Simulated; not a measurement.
# BaMg2Li2Si2, PBE: a self-consistent calculation at fixed positions

Program: an electronic-structure code (development build), plane waves with its own PAW datasets. The cell is strained, with displaced atoms. It was generated, and needn't be a real material.

## Input

Lengths are in Å, energies in eV and positions fractional. Keys for the starting density, mixing and convergence are left out.

```yaml
crystal:
  lattice:
    - [2.467739, 3.885016, 0.115547]
    - [-2.150202, 3.701686, 0.042156]
    - [-2.116832, 1.345494, 8.483043]
  atoms:
    - { symbol: Ba, position: [0.998848, 0.848514, 0.004199] }
    - { symbol: Mg, position: [0.829699, 0.321348, 0.58307] }
    - { symbol: Mg, position: [0.074902, 0.72486, 0.407123] }
    - { symbol: Li, position: [0.461391, 0.085942, 0.252101] }
    - { symbol: Li, position: [0.639712, 0.816633, 0.699514] }
    - { symbol: Si, position: [0.81095, 0.482809, 0.243444] }
    - { symbol: Si, position: [0.26639, 0.511719, 0.727856] }
kpoints:
  mp_grid: { grid: [5, 5, 2], shift: [0.5, 0.0, 0.5] }
magnetization:
  spin_polarized: false
scf:
  occupations: { method: fermi_dirac, width: 0.0221 }
  lower_state_search: "off"
hamiltonian:
  pseudopotentials: { kind: paw }
  xc: pbe
basis:
  ecutwfc: 420
```

## Result

- Free energy: -11478.3287 eV per cell, -1639.7612 eV per atom (its zero depends on the PAW datasets)
- Energy extrapolated to zero smearing: -11478.3262 eV per cell
- Valence electrons: 44
- k-points at the start of the run: 25
- Spin: not polarised

Electrons near each atom are the smooth valence density's integral over a sphere (radii in Å: Ba 1.40, Mg 1.40, Li 1.40, Si 1.40). The spheres may overlap, only waves up to 11 Å⁻¹ are summed, and the values aren't ionic charges.

| Atom | Electrons |
|---|---|
| Ba 1 | 7.50 |
| Mg 2 | 9.02 |
| Mg 3 | 9.04 |
| Li 4 | 2.90 |
| Li 5 | 2.91 |
| Si 6 | 3.37 |
| Si 7 | 3.21 |

Long-wave Fourier components of the smooth valence density, as its integral over the cell times exp(-iG·r), in electrons:

| h k l | d, Å | Re | Im |
|---|---|---|---|
| 0 0 1 | 8.485 | -8.73 | -0.89 |
| 0 0 2 | 4.243 | 4.26 | -1.95 |
| 1 0 0 | 4.061 | 13.4 | 4.46 |
| 1 0 -1 | 3.834 | 0.06 | -0.86 |
| 0 1 1 | 3.755 | 11.3 | 1.00 |
| 1 1 0 | 3.720 | 5.43 | 5.05 |
| 1 1 1 | 3.665 | 2.35 | 4.81 |
| 0 1 0 | 3.646 | -2.77 | 5.27 |
| 1 0 1 | 3.513 | -7.76 | -5.16 |
| 0 1 2 | 3.256 | -10.4 | 3.96 |
| 1 1 -1 | 3.197 | -8.10 | 0.75 |
| 1 0 -2 | 3.113 | 1.22 | -2.20 |
| 1 1 2 | 3.095 | -2.79 | 1.91 |
| 0 1 -1 | 3.052 | 1.15 | 3.90 |

This state isn't known to be the ground state.
